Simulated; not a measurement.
# OsTl2As2S6, revPBE: a self-consistent calculation at fixed positions

Program: an electronic-structure code (development build), plane waves with its own PAW datasets. The cell is a known structure type with other elements put in, then strained and with its atoms displaced. It was generated, and needn't be a real material.

## Input

Lengths are in Å, energies in eV and positions fractional. Keys for the starting density, mixing and convergence are left out.

```yaml
crystal:
  lattice:
    - [6.250769, -0.104779, -0.017367]
    - [-3.216126, 6.175478, 0.164532]
    - [-0.018626, 0.192997, 7.106009]
  atoms:
    - { symbol: Os, position: [0.99437, 0.000795, 0.997139] }
    - { symbol: Tl, position: [0.337511, 0.661614, 0.396803] }
    - { symbol: Tl, position: [0.648516, 0.304494, 0.623994] }
    - { symbol: As, position: [0.336179, 0.677184, 0.927036] }
    - { symbol: As, position: [0.665172, 0.336311, 0.08247] }
    - { symbol: S, position: [0.196427, 0.345541, 0.778835] }
    - { symbol: S, position: [0.674805, 0.870369, 0.777449] }
    - { symbol: S, position: [0.105468, 0.777313, 0.783744] }
    - { symbol: S, position: [0.809065, 0.67546, 0.239094] }
    - { symbol: S, position: [0.316731, 0.12106, 0.222218] }
    - { symbol: S, position: [0.879236, 0.198167, 0.231008] }
kpoints:
  mp_grid: { grid: [4, 3, 3], shift: [0.0, 0.5, 0.0] }
magnetization:
  spin_polarized: false
scf:
  occupations: { method: cold, width: 0.0117 }
  lower_state_search: "off"
hamiltonian:
  pseudopotentials: { kind: paw }
  xc: revpbe
basis:
  ecutwfc: 420
```

## Result

- Free energy: -49452.5567 eV per cell, -4495.6870 eV per atom (its zero depends on the PAW datasets)
- Energy extrapolated to zero smearing: -49452.5567 eV per cell
- Valence electrons: 108
- k-points at the start of the run: 19
- Spin: not polarised

Electrons near each atom are the smooth valence density's integral over a sphere (radii in Å: Os 1.40, Tl 1.40, As 1.40, S 1.32). The spheres may overlap, only waves up to 11 Å⁻¹ are summed, and the values aren't ionic charges.

| Atom | Electrons |
|---|---|
| Os 1 | 14.65 |
| Tl 2 | 11.14 |
| Tl 3 | 11.13 |
| As 4 | 14.41 |
| As 5 | 14.20 |
| S 6 | 5.25 |
| S 7 | 5.48 |
| S 8 | 5.42 |
| S 9 | 5.21 |
| S 10 | 5.42 |
| S 11 | 5.33 |

Long-wave Fourier components of the smooth valence density, as its integral over the cell times exp(-iG·r), in electrons:

| h k l | d, Å | Re | Im |
|---|---|---|---|
| 0 0 1 | 7.099 | 26.1 | 0.48 |
| 0 1 0 | 6.114 | -4.04 | 0.19 |
| 1 -1 0 | 5.636 | -5.58 | 1.12 |
| 1 0 0 | 5.495 | -5.34 | 0.17 |
| 0 1 1 | 4.758 | 3.66 | 1.16 |
| 0 1 -1 | 4.517 | 14.3 | 0.15 |
| 1 -1 -1 | 4.476 | 14.7 | 0.76 |
| 1 0 1 | 4.388 | 14.8 | -0.03 |
| 1 -1 1 | 4.355 | 2.84 | -2.16 |
| 1 0 -1 | 4.304 | 4.43 | 1.12 |
| 0 0 2 | 3.549 | 6.18 | 0.62 |
| 1 -2 0 | 3.464 | 40.5 | -0.64 |
| 1 1 0 | 3.366 | 39.4 | 2.41 |
| 1 -2 -1 | 3.172 | 20.1 | 3.44 |

This state isn't known to be the ground state.
